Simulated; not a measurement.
# Si2LuRh2, PBEsol: a self-consistent calculation at fixed positions

Program: an electronic-structure code (development build), plane waves with its own PAW datasets. The cell matches entry 1521572 of the Crystallography Open Database, at 0.998 times its volume per atom.

## Input

Lengths are in Å, energies in eV and positions fractional. Keys for the starting density, mixing and convergence are left out.

```yaml
crystal:
  lattice:
    - [0.0, 4.002274, 0.0]
    - [4.002274, 0.0, 0.0]
    - [2.001137, 2.001137, -4.911654]
  atoms:
    - { symbol: Si, position: [0.362, 0.362, 0.276] }
    - { symbol: Si, position: [0.638, 0.638, 0.724] }
    - { symbol: Lu, position: [0.0, 0.0, 0.0] }
    - { symbol: Rh, position: [0.75, 0.25, 0.5] }
    - { symbol: Rh, position: [0.25, 0.75, 0.5] }
kpoints:
  mp_grid: { grid: [5, 5, 4], shift: [0.0, 0.0, 0.5] }
magnetization:
  spin_polarized: false
scf:
  occupations: { method: fermi_dirac, width: 0.0908 }
  lower_state_search: "off"
hamiltonian:
  pseudopotentials: { kind: paw }
  xc: pbesol
basis:
  ecutwfc: 420
```

## Result

- Free energy: -28537.0583 eV per cell, -5707.4117 eV per atom (its zero depends on the PAW datasets)
- Energy extrapolated to zero smearing: -28537.0257 eV per cell
- Valence electrons: 67
- k-points at the start of the run: 30
- Spin: not polarised

Electrons near each atom are the smooth valence density's integral over a sphere (radii in Å: Si 1.40, Lu 1.40, Rh 1.40). The spheres may overlap, only waves up to 11 Å⁻¹ are summed, and the values aren't ionic charges.

| Atom | Electrons |
|---|---|
| Si 1 | 4.19 |
| Si 2 | 4.19 |
| Lu 3 | 22.81 |
| Rh 4 | 16.86 |
| Rh 5 | 16.86 |

Long-wave Fourier components of the smooth valence density, as its integral over the cell times exp(-iG·r), in electrons:

| h k l | d, Å | Re | Im |
|---|---|---|---|
| 0 0 1 | 4.912 | -7.90 | 0.00 |
| 0 1 0 | 3.707 | 16.9 | 0.00 |
| 0 1 1 | 3.707 | 16.9 | 0.00 |
| 1 0 0 | 3.707 | 16.9 | 0.00 |
| 1 0 1 | 3.707 | 16.9 | 0.00 |
| 1 1 1 | 2.830 | -2.08 | 0.00 |
| 1 -1 0 | 2.830 | -2.08 | 0.00 |
| 0 1 2 | 2.534 | 16.4 | 0.00 |
| 0 1 -1 | 2.534 | 16.4 | 0.00 |
| 1 0 2 | 2.534 | 16.4 | 0.00 |
| 1 0 -1 | 2.534 | 16.4 | 0.00 |
| 0 0 2 | 2.456 | 31.4 | 0.00 |
| 1 1 0 | 2.452 | 32.3 | 0.00 |
| 1 1 2 | 2.452 | 32.3 | 0.00 |

This state isn't known to be the ground state.
